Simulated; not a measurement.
# Pb4As2O6I4, a composed functional: a self-consistent calculation at fixed positions

Program: an electronic-structure code (development build), plane waves with its own PAW datasets. The cell is a known structure type with other elements put in, at an estimated volume. It was generated, and needn't be a real material.

## Input

Lengths are in Å, energies in eV and positions fractional. Keys for the starting density, mixing and convergence are left out.

```yaml
crystal:
  lattice:
    - [6.870573, 0.0, 0.0]
    - [0.0, 5.921983, 0.0]
    - [-0.119951, 0.0, 9.960005]
  atoms:
    - { symbol: Pb, position: [0.28878, 0.25, 0.44178] }
    - { symbol: Pb, position: [0.71122, 0.75, 0.55822] }
    - { symbol: Pb, position: [0.52952, 0.25, 0.8391] }
    - { symbol: Pb, position: [0.47048, 0.75, 0.1609] }
    - { symbol: As, position: [0.7734, 0.25, 0.3127] }
    - { symbol: As, position: [0.2266, 0.75, 0.6873] }
    - { symbol: O, position: [0.7415, 0.25, 0.121] }
    - { symbol: O, position: [0.2585, 0.75, 0.879] }
    - { symbol: O, position: [0.5955, 0.0144, 0.3519] }
    - { symbol: O, position: [0.4045, 0.5144, 0.6481] }
    - { symbol: O, position: [0.4045, 0.9856, 0.6481] }
    - { symbol: O, position: [0.5955, 0.4856, 0.3519] }
    - { symbol: I, position: [0.2403, 0.25, 0.0987] }
    - { symbol: I, position: [0.7597, 0.75, 0.9013] }
    - { symbol: I, position: [0.8862, 0.25, 0.6587] }
    - { symbol: I, position: [0.1138, 0.75, 0.3413] }
kpoints:
  mp_grid: { grid: [3, 3, 2], shift: [0.5, 0.5, 0.5] }
magnetization:
  spin_polarized: false
scf:
  occupations: { method: fermi_dirac }
  lower_state_search: "off"
hamiltonian:
  pseudopotentials: { kind: paw }
  xc: { exchange: r2scan, correlation: pbe }
basis:
  ecutwfc: 500
```

## Result

- Free energy: -90923.1863 eV per cell, -5682.6991 eV per atom (its zero depends on the PAW datasets)
- Energy extrapolated to zero smearing: -90923.0308 eV per cell
- Valence electrons: 190
- k-points at the start of the run: 6
- Spin: not polarised

Electrons near each atom are the smooth valence density's integral over a sphere (radii in Å: Pb 1.40, As 1.40, O 0.95, I 1.40). The spheres may overlap, only waves up to 11 Å⁻¹ are summed, and the values aren't ionic charges.

| Atom | Electrons |
|---|---|
| Pb 1 | 11.71 |
| Pb 2 | 11.71 |
| Pb 3 | 11.71 |
| Pb 4 | 11.71 |
| As 5 | 14.39 |
| As 6 | 14.39 |
| O 7 | 5.48 |
| O 8 | 5.48 |
| O 9 | 5.62 |
| O 10 | 5.62 |
| O 11 | 5.62 |
| O 12 | 5.62 |
| I 13 | 15.03 |
| I 14 | 15.03 |
| I 15 | 15.13 |
| I 16 | 15.13 |

Long-wave Fourier components of the smooth valence density, as its integral over the cell times exp(-iG·r), in electrons:

| h k l | d, Å | Re | Im |
|---|---|---|---|
| 0 0 1 | 9.960 | -18.1 | 0.00 |
| 1 0 0 | 6.870 | -20.1 | 0.00 |
| 1 0 -1 | 5.687 | -5.47 | 0.00 |
| 1 0 1 | 5.624 | -10.1 | 0.00 |
| 0 1 1 | 5.090 | -14.8 | 0.00 |
| 0 1 -1 | 5.090 | 14.8 | 0.00 |
| 0 0 2 | 4.980 | -19.0 | 0.00 |
| 1 1 0 | 4.486 | 10.8 | 0.00 |
| 1 -1 0 | 4.486 | -10.8 | 0.00 |
| 1 1 -1 | 4.102 | -11.4 | 0.00 |
| 1 -1 -1 | 4.102 | 11.4 | 0.00 |
| 1 1 1 | 4.078 | -12.8 | 0.00 |
| 1 -1 1 | 4.078 | 12.8 | 0.00 |
| 1 0 -2 | 4.055 | 16.5 | 0.00 |

This state isn't known to be the ground state.
